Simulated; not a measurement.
# BaPtIn3, a composed functional: a self-consistent calculation at fixed positions

Program: an electronic-structure code (development build), plane waves with its own PAW datasets. The cell is a known structure type with other elements put in, at an estimated volume. It was generated, and needn't be a real material.

## Input

Lengths are in Å, energies in eV and positions fractional. Keys for the starting density, mixing and convergence are left out.

```yaml
crystal:
  lattice:
    - [0.0, 4.842522, 0.0]
    - [4.842522, 0.0, 0.0]
    - [2.421261, 2.421261, -5.429798]
  atoms:
    - { symbol: Ba, position: [0.0, 0.0, 0.0] }
    - { symbol: Pt, position: [0.6479, 0.6479, 0.7042] }
    - { symbol: In, position: [0.4004, 0.4004, 0.1992] }
    - { symbol: In, position: [0.7537, 0.2537, 0.4926] }
    - { symbol: In, position: [0.2537, 0.7537, 0.4926] }
kpoints:
  mp_grid: { grid: [3, 3, 2], shift: [0, 0, 0] }
magnetization:
  spin_polarized: false
scf:
  occupations: { method: fermi_dirac }
hamiltonian:
  pseudopotentials: { kind: paw }
  xc:
    exchange: pbe
    correlation: pbe
    exx: { coeff: 0.397, omega: 0.194 }
basis:
  ecutwfc: 420
```

## Result

The hybrid ran on the mesh above. Its free energy and density were then corrected to a 4×4×4 mesh, by adding the change that a PBE run showed between the two meshes.

- Free energy: -35299.0281 eV per cell, -7059.8056 eV per atom (its zero depends on the PAW datasets)
- Valence electrons: 67
- k-points at the start of the run: 8
- Spin: not polarised

Electrons near each atom are the smooth valence density's integral over a sphere (radii in Å: Ba 1.40, Pt 1.40, In 1.40). The spheres may overlap, only waves up to 11 Å⁻¹ are summed, and the values aren't ionic charges.

| Atom | Electrons |
|---|---|
| Ba 1 | 7.38 |
| Pt 2 | 17.12 |
| In 3 | 11.60 |
| In 4 | 11.56 |
| In 5 | 11.56 |

Long-wave Fourier components of the smooth valence density, as its integral over the cell times exp(-iG·r), in electrons:

| h k l | d, Å | Re | Im |
|---|---|---|---|
| 0 0 1 | 5.430 | -15.5 | 3.57 |
| 0 1 0 | 4.423 | -10.8 | 5.68 |
| 0 1 1 | 4.423 | -10.8 | -5.68 |
| 1 0 0 | 4.423 | -10.8 | 5.68 |
| 1 0 1 | 4.423 | -10.8 | -5.68 |
| 1 1 1 | 3.424 | 7.98 | 0.00 |
| 1 -1 0 | 3.424 | 7.93 | 0.00 |
| 0 1 2 | 2.899 | 15.3 | 3.37 |
| 0 1 -1 | 2.899 | 15.3 | -3.36 |
| 1 0 2 | 2.899 | 15.3 | 3.37 |
| 1 0 -1 | 2.899 | 15.3 | -3.36 |
| 1 1 0 | 2.896 | 17.0 | -3.82 |
| 1 1 2 | 2.896 | 17.1 | 3.82 |
| 1 -1 1 | 2.896 | 17.0 | 3.81 |

This state isn't known to be the ground state.
